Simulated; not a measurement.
# Zr2W4, a composed functional +U: a self-consistent calculation at fixed positions

Program: an electronic-structure code (development build), plane waves with its own PAW datasets. The cell matches entry 1540828 of the Crystallography Open Database, at 1.003 times its volume per atom.

## Input

Lengths are in Å, energies in eV and positions fractional. Keys for the starting density, mixing and convergence are left out.

```yaml
crystal:
  lattice:
    - [0.0, 3.80829377, 3.80829377]
    - [3.80829377, 0.0, 3.80829377]
    - [3.80829377, 3.80829377, 0.0]
  atoms:
    - { symbol: Zr, position: [0.0, 0.0, 0.0] }
    - { symbol: Zr, position: [0.25, 0.25, 0.25] }
    - { symbol: W, position: [0.625, 0.625, 0.625] }
    - { symbol: W, position: [0.125, 0.625, 0.625] }
    - { symbol: W, position: [0.625, 0.625, 0.125] }
    - { symbol: W, position: [0.625, 0.125, 0.625] }
kpoints:
  mp_grid: { grid: [4, 4, 4], shift: [0.0, 0.0, 0.0] }
magnetization:
  spin_polarized: false
scf:
  occupations: { method: fermi_dirac, width: 0.0509 }
  lower_state_search: "off"
hamiltonian:
  pseudopotentials: { kind: paw }
  xc:
    exchange: { pbe: { weight: 1.0, kappa: 1.144, mu: 0.2627 } }
    correlation: pbesol
  hubbard:
    projectors: all-electron-ortho-atomic
    sites: [{ species: W, l: d, u_eff: 3.55 }]
basis:
  ecutwfc: 420
```

## Result

- Free energy: -50315.0918 eV per cell, -8385.8486 eV per atom (its zero depends on the PAW datasets)
- Energy extrapolated to zero smearing: -50315.0897 eV per cell
- Valence electrons: 80
- k-points at the start of the run: 8
- Spin: not polarised

Electrons near each atom are the smooth valence density's integral over a sphere (radii in Å: Zr 1.40, W 1.40). The spheres may overlap, only waves up to 11 Å⁻¹ are summed, and the values aren't ionic charges.

| Atom | Electrons |
|---|---|
| Zr 1 | 10.01 |
| Zr 2 | 10.01 |
| W 3 | 12.68 |
| W 4 | 12.68 |
| W 5 | 12.68 |
| W 6 | 12.68 |

Eigenvalues of the Hubbard occupation matrices (for one spin):

- W 3 5d: 0.47 0.47 0.47 0.57 0.57
- W 4 5d: 0.47 0.47 0.47 0.57 0.57
- W 5 5d: 0.47 0.47 0.47 0.57 0.57
- W 6 5d: 0.47 0.47 0.47 0.57 0.57

Long-wave Fourier components of the smooth valence density, as its integral over the cell times exp(-iG·r), in electrons:

| h k l | d, Å | Re | Im |
|---|---|---|---|
| 0 0 1 | 4.397 | -6.06 | 6.06 |
| 0 1 0 | 4.397 | -6.06 | 6.06 |
| 1 0 0 | 4.397 | -6.06 | 6.06 |
| 1 1 1 | 4.397 | -6.06 | -6.06 |
| 1 1 2 | 2.693 | 10.3 | 0.00 |
| 1 2 1 | 2.693 | 10.3 | 0.00 |
| 1 -1 0 | 2.693 | 10.3 | 0.00 |
| 2 1 1 | 2.693 | 10.3 | 0.00 |
| 0 1 -1 | 2.693 | 10.3 | 0.00 |
| 1 0 -1 | 2.693 | 10.3 | 0.00 |
| 2 2 1 | 2.296 | 11.1 | -11.1 |
| 0 1 2 | 2.296 | 11.1 | 11.1 |
| 0 2 1 | 2.296 | 11.1 | 11.1 |
| 1 0 2 | 2.296 | 11.1 | 11.1 |

This state isn't known to be the ground state.
